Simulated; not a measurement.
# CsSnMo2O8, r2SCAN: a self-consistent calculation at fixed positions

Program: an electronic-structure code (development build), plane waves with its own PAW datasets. The cell is a known structure type with other elements put in, then strained and with its atoms displaced. It was generated, and needn't be a real material.

## Input

Lengths are in Å, energies in eV and positions fractional. Keys for the starting density, mixing and convergence are left out.

```yaml
crystal:
  lattice:
    - [5.641915, 0.019985, 0.037034]
    - [-2.80365, 5.054592, -0.028669]
    - [0.05362, -0.016972, 8.348871]
  atoms:
    - { symbol: Cs, position: [0.012876, 0.006044, 0.003261] }
    - { symbol: Sn, position: [0.007142, 0.000406, 0.498747] }
    - { symbol: Mo, position: [0.342184, 0.672713, 0.699578] }
    - { symbol: Mo, position: [0.664937, 0.328821, 0.285766] }
    - { symbol: O, position: [0.331328, 0.675954, 0.918863] }
    - { symbol: O, position: [0.674446, 0.329723, 0.078252] }
    - { symbol: O, position: [0.163204, 0.283035, 0.631306] }
    - { symbol: O, position: [0.69138, 0.844952, 0.6339] }
    - { symbol: O, position: [0.161462, 0.852229, 0.635108] }
    - { symbol: O, position: [0.310817, 0.149038, 0.358934] }
    - { symbol: O, position: [0.825504, 0.673821, 0.360343] }
    - { symbol: O, position: [0.829741, 0.154714, 0.365352] }
kpoints:
  mp_grid: { grid: [4, 4, 2], shift: [0.5, 0.0, 0.0] }
magnetization:
  spin_polarized: false
scf:
  occupations: { method: fermi_dirac }
  lower_state_search: "off"
hamiltonian:
  pseudopotentials: { kind: paw }
  xc: r2scan
basis:
  ecutwfc: 500
```

## Result

- Free energy: -26209.2331 eV per cell, -2184.1028 eV per atom (its zero depends on the PAW datasets)
- Energy extrapolated to zero smearing: -26209.1150 eV per cell
- Valence electrons: 99
- k-points at the start of the run: 16
- Spin: not polarised

Electrons near each atom are the smooth valence density's integral over a sphere (radii in Å: Cs 1.40, Sn 1.40, Mo 1.40, O 0.95). The spheres may overlap, only waves up to 11 Å⁻¹ are summed, and the values aren't ionic charges.

| Atom | Electrons |
|---|---|
| Cs 1 | 6.68 |
| Sn 2 | 13.71 |
| Mo 3 | 13.39 |
| Mo 4 | 13.96 |
| O 5 | 5.61 |
| O 6 | 5.72 |
| O 7 | 5.81 |
| O 8 | 5.85 |
| O 9 | 5.84 |
| O 10 | 5.85 |
| O 11 | 5.78 |
| O 12 | 5.83 |

Long-wave Fourier components of the smooth valence density, as its integral over the cell times exp(-iG·r), in electrons:

| h k l | d, Å | Re | Im |
|---|---|---|---|
| 0 0 1 | 8.348 | -24.5 | -0.75 |
| 0 1 0 | 5.064 | 10.7 | -0.66 |
| 1 0 0 | 4.943 | 7.04 | -0.32 |
| 1 -1 0 | 4.914 | 8.53 | -1.58 |
| 0 1 -1 | 4.338 | 14.2 | -1.50 |
| 0 1 1 | 4.322 | -39.5 | 0.59 |
| 1 0 1 | 4.271 | 15.7 | 0.57 |
| 1 -1 1 | 4.260 | -39.2 | 0.87 |
| 1 0 -1 | 4.236 | -37.9 | 0.69 |
| 1 -1 -1 | 4.210 | 12.7 | -1.31 |
| 0 0 2 | 4.174 | -0.27 | -1.64 |
| 0 1 -2 | 3.228 | 8.14 | 0.90 |
| 0 1 2 | 3.215 | 21.4 | -0.28 |
| 1 0 2 | 3.204 | 8.36 | -1.32 |

This state isn't known to be the ground state.
